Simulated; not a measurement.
# Sc2Ru2, r2SCAN: a self-consistent calculation at fixed positions

Program: an electronic-structure code (development build), plane waves with its own PAW datasets. The cell is strained, with displaced atoms. It was generated, and needn't be a real material.

## Input

Lengths are in Å, energies in eV and positions fractional. Keys for the starting density, mixing and convergence are left out.

```yaml
crystal:
  lattice:
    - [6.458129, -0.058606, 0.168447]
    - [-0.029303, 3.223947, -0.055527]
    - [0.084223, -0.055527, 3.275769]
  atoms:
    - { symbol: Sc, position: [0.276992, 0.515865, 0.628015] }
    - { symbol: Sc, position: [0.763803, 0.513999, 0.527053] }
    - { symbol: Ru, position: [0.99477, 0.073959, 0.996711] }
    - { symbol: Ru, position: [0.545557, 0.984818, 0.068536] }
kpoints:
  mp_grid: { grid: [3, 6, 6], shift: [0.5, 0.0, 0.0] }
magnetization:
  spin_polarized: false
scf:
  occupations: { method: methfessel_paxton, width: 0.0114 }
  lower_state_search: "off"
hamiltonian:
  pseudopotentials: { kind: paw }
  xc: r2scan
basis:
  ecutwfc: 500
```

## Result

- Free energy: -16064.3014 eV per cell, -4016.0753 eV per atom (its zero depends on the PAW datasets)
- Energy extrapolated to zero smearing: -16064.3014 eV per cell
- Valence electrons: 54
- k-points at the start of the run: 56
- Spin: not polarised

Electrons near each atom are the smooth valence density's integral over a sphere (radii in Å: Sc 1.40, Ru 1.40). The spheres may overlap, only waves up to 11 Å⁻¹ are summed, and the values aren't ionic charges.

| Atom | Electrons |
|---|---|
| Sc 1 | 9.68 |
| Sc 2 | 9.94 |
| Ru 3 | 15.20 |
| Ru 4 | 15.23 |

Long-wave Fourier components of the smooth valence density, as its integral over the cell times exp(-iG·r), in electrons:

| h k l | d, Å | Re | Im |
|---|---|---|---|
| 1 0 0 | 6.451 | -0.20 | 4.63 |
| 0 0 1 | 3.271 | 8.55 | 1.92 |
| 2 0 0 | 3.225 | 6.11 | -1.54 |
| 0 1 0 | 3.222 | 6.14 | -2.39 |
| 1 0 1 | 2.980 | 5.95 | 4.30 |
| 1 -1 0 | 2.902 | -0.04 | 7.96 |
| 1 1 0 | 2.863 | -0.14 | -2.31 |
| 1 0 -1 | 2.859 | -2.99 | -2.42 |
| 2 0 1 | 2.358 | 18.1 | -11.8 |
| 0 1 -1 | 2.335 | 21.4 | 3.84 |
| 2 -1 0 | 2.299 | 21.2 | -2.37 |
| 2 1 0 | 2.261 | 21.5 | -9.15 |
| 0 1 1 | 2.258 | 20.3 | -10.2 |
| 2 0 -1 | 2.240 | 22.6 | 1.41 |

This state isn't known to be the ground state.
